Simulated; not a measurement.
# Yb2Au8, PBE: a self-consistent calculation at fixed positions

Program: an electronic-structure code (development build), plane waves with its own PAW datasets. The cell matches entry 1510541 of the Crystallography Open Database, at 1.034 times its volume per atom.

## Input

Lengths are in Å, energies in eV and positions fractional. Keys for the starting density, mixing and convergence are left out.

```yaml
crystal:
  lattice:
    - [-6.70183219, 6.70183219, 4.17398359]
    - [3.35091609, -3.35091609, 2.0869918]
    - [3.35091609, 3.35091609, -2.0869918]
  atoms:
    - { symbol: Yb, position: [0.0, 0.0, 0.0], spin: 1.0 }
    - { symbol: Yb, position: [0.5, 0.0, 0.0], spin: 1.0 }
    - { symbol: Au, position: [0.2, 0.2, 0.6] }
    - { symbol: Au, position: [0.7, 0.2, 0.6] }
    - { symbol: Au, position: [0.1, 0.6, 0.8] }
    - { symbol: Au, position: [0.6, 0.6, 0.8] }
    - { symbol: Au, position: [0.3, 0.8, 0.4] }
    - { symbol: Au, position: [0.8, 0.8, 0.4] }
    - { symbol: Au, position: [0.4, 0.4, 0.2] }
    - { symbol: Au, position: [0.9, 0.4, 0.2] }
kpoints:
  mp_grid: { grid: [3, 5, 4], shift: [0.5, 0.0, 0.0] }
magnetization:
  spin_polarized: true
scf:
  occupations: { method: gaussian, width: 0.0138 }
  lower_state_search: "off"
hamiltonian:
  pseudopotentials: { kind: paw }
  xc: pbe
basis:
  ecutwfc: 420
```

## Result

- Free energy: -132789.4751 eV per cell, -13278.9475 eV per atom (its zero depends on the PAW datasets)
- Energy extrapolated to zero smearing: -132789.4749 eV per cell
- Valence electrons: 200
- k-points at the start of the run: 31
- Spin: collinear, with every site's spin moment under 0.01 μB

Electrons near each atom are the smooth valence density's integral over a sphere (radii in Å: Yb 1.40, Au 1.40). The spheres may overlap, only waves up to 11 Å⁻¹ are summed, and the values aren't ionic charges.

| Atom | Electrons |
|---|---|
| Yb 1 | 22.18 |
| Yb 2 | 22.18 |
| Au 3 | 17.85 |
| Au 4 | 17.85 |
| Au 5 | 17.85 |
| Au 6 | 17.85 |
| Au 7 | 17.85 |
| Au 8 | 17.85 |
| Au 9 | 17.85 |
| Au 10 | 17.85 |

Long-wave Fourier components of the smooth valence density, as its integral over the cell times exp(-iG·r), in electrons:

| h k l | d, Å | Re | Im |
|---|---|---|---|
| 2 -1 0 | 4.739 | 9.34 | 0.00 |
| 0 0 1 | 4.739 | 9.34 | 0.00 |
| 2 0 -1 | 3.543 | 9.24 | 0.00 |
| 2 0 0 | 3.543 | 9.24 | 0.00 |
| 0 1 -1 | 3.543 | 9.23 | 0.00 |
| 0 1 0 | 3.543 | 9.24 | 0.00 |
| 2 -1 1 | 3.351 | 9.21 | 0.00 |
| 2 -1 -1 | 3.351 | 9.21 | 0.00 |
| 4 -1 0 | 2.434 | 9.75 | 0.00 |
| 4 -1 -1 | 2.434 | 103 | 0.00 |
| 2 0 -2 | 2.434 | 9.73 | 0.00 |
| 0 1 -2 | 2.434 | 104 | 0.00 |
| 2 -2 1 | 2.434 | 9.73 | 0.00 |
| 2 0 1 | 2.434 | 103 | 0.00 |

This state isn't known to be the ground state.
